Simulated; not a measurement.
# CeIO2, a composed functional: a self-consistent calculation at fixed positions

Program: an electronic-structure code (development build), plane waves with its own PAW datasets. The system is an isolated atom, molecule or cluster in a periodic box.

## Input

Lengths are in Å, energies in eV and positions fractional. Keys for the starting density, mixing and convergence are left out.

```yaml
crystal:
  lattice:
    - [14.022558, 0.0, 0.0]
    - [0.0, 10.843983, 0.0]
    - [0.0, 0.0, 12.771475]
  atoms:
    - { symbol: Ce, position: [0.439651107, 0.492226946, 0.484386368] }
    - { symbol: I, position: [0.678822452, 0.584679301, 0.423761044] }
    - { symbol: O, position: [0.321177548, 0.508931032, 0.352639824] }
    - { symbol: O, position: [0.402570794, 0.415320699, 0.647360176] }
kpoints:
  mp_grid: { grid: [1, 1, 1], shift: [0.0, 0.0, 0.0] }
magnetization:
  spin_polarized: false
scf:
  occupations: { method: fermi_dirac }
  lower_state_search: "off"
hamiltonian:
  pseudopotentials: { kind: paw }
  xc: { exchange: slater, correlation: lda }
total_charge: -1
basis:
  ecutwfc: 420
```

## Result

- Free energy: -14863.3393 eV per cell, -3715.8348 eV per atom (its zero depends on the PAW datasets)
- Energy extrapolated to zero smearing: -14863.2817 eV per cell
- Valence electrons: 42
- k-points at the start of the run: 1
- Spin: not polarised

Electrons near each atom are the smooth valence density's integral over a sphere (radii in Å: Ce 1.40, I 1.40, O 0.95). The spheres may overlap, only waves up to 11 Å⁻¹ are summed, and the values aren't ionic charges.

| Atom | Electrons |
|---|---|
| Ce 1 | 9.26 |
| I 2 | 15.08 |
| O 3 | 5.35 |
| O 4 | 5.38 |

Long-wave Fourier components of the smooth valence density, as its integral over the cell times exp(-iG·r), in electrons:

| h k l | d, Å | Re | Im |
|---|---|---|---|
| 1 0 0 | 14.023 | -25.3 | 1.80 |
| 0 0 1 | 12.771 | -33.2 | -8.81 |
| 0 1 0 | 10.844 | -36.7 | 5.03 |
| 1 0 1 | 9.442 | 25.0 | -1.61 |
| 1 0 -1 | 9.442 | 15.5 | -6.01 |
| 1 1 0 | 8.578 | 13.2 | -0.75 |
| 1 -1 0 | 8.578 | 31.5 | 0.55 |
| 0 1 1 | 8.266 | 35.6 | 2.98 |
| 0 1 -1 | 8.266 | 22.4 | -13.1 |
| 1 1 1 | 7.121 | -17.6 | 2.74 |
| 1 1 -1 | 7.121 | -3.54 | 3.94 |
| 1 -1 1 | 7.121 | -24.8 | -2.78 |
| 1 -1 -1 | 7.121 | -25.9 | 4.73 |
| 2 0 0 | 7.011 | -4.86 | 4.73 |

This state isn't known to be the ground state.
